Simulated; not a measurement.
# Ca2Al4, r2SCAN: a self-consistent calculation at fixed positions

Program: an electronic-structure code (development build), plane waves with its own PAW datasets. The cell is strained, with displaced atoms. It was generated, and needn't be a real material.

## Input

Lengths are in Å, energies in eV and positions fractional. Keys for the starting density, mixing and convergence are left out.

```yaml
crystal:
  lattice:
    - [0.026203, 3.888154, 3.815125]
    - [3.870341, 0.015248, 3.826079]
    - [3.887587, 3.916354, -0.001998]
  atoms:
    - { symbol: Ca, position: [0.141331, 0.133666, 0.101965] }
    - { symbol: Ca, position: [0.85098, 0.88257, 0.87756] }
    - { symbol: Al, position: [0.5098, 0.476863, 0.519663] }
    - { symbol: Al, position: [0.036188, 0.523417, 0.45424] }
    - { symbol: Al, position: [0.493875, 0.549566, 0.020533] }
    - { symbol: Al, position: [0.482459, 0.017684, 0.520505] }
kpoints:
  mp_grid: { grid: [4, 4, 4], shift: [0.0, 0.0, 0.0] }
magnetization:
  spin_polarized: false
scf:
  occupations: { method: tetrahedron }
  lower_state_search: "off"
hamiltonian:
  pseudopotentials: { kind: paw }
  xc: r2scan
basis:
  ecutwfc: 500
```

## Result

- Free energy: -5806.1367 eV per cell, -967.6894 eV per atom (its zero depends on the PAW datasets)
- Valence electrons: 32
- k-points at the start of the run: 36
- Spin: not polarised

Electrons near each atom are the smooth valence density's integral over a sphere (radii in Å: Ca 1.40, Al 1.40). The spheres may overlap, only waves up to 11 Å⁻¹ are summed, and the values aren't ionic charges.

| Atom | Electrons |
|---|---|
| Ca 1 | 8.62 |
| Ca 2 | 8.60 |
| Al 3 | 2.24 |
| Al 4 | 2.24 |
| Al 5 | 2.30 |
| Al 6 | 2.23 |

Long-wave Fourier components of the smooth valence density, as the integral over the cell of the density times exp(-iG·r), in electrons:

| h k l | d, Å | Re | Im |
|---|---|---|---|
| 0 0 1 | 4.476 | 8.29 | 0.48 |
| 1 1 1 | 4.472 | -8.07 | -1.32 |
| 0 1 0 | 4.449 | 7.46 | -0.22 |
| 1 0 0 | 4.433 | 5.96 | -0.27 |
| 1 0 1 | 3.894 | -0.65 | -0.31 |
| 0 1 1 | 3.866 | 1.19 | 1.07 |
| 1 1 0 | 3.822 | -1.71 | 0.26 |
| 1 1 2 | 2.759 | -10.3 | -1.28 |
| 0 1 -1 | 2.732 | 10.1 | -1.18 |
| 1 -1 0 | 2.728 | 10.1 | 0.80 |
| 2 1 1 | 2.723 | -10.1 | -0.62 |
| 1 2 1 | 2.721 | -10.1 | 0.39 |
| 1 0 -1 | 2.715 | 10.0 | -0.18 |
| 1 0 2 | 2.352 | -6.04 | -0.92 |

This state isn't known to be the ground state.
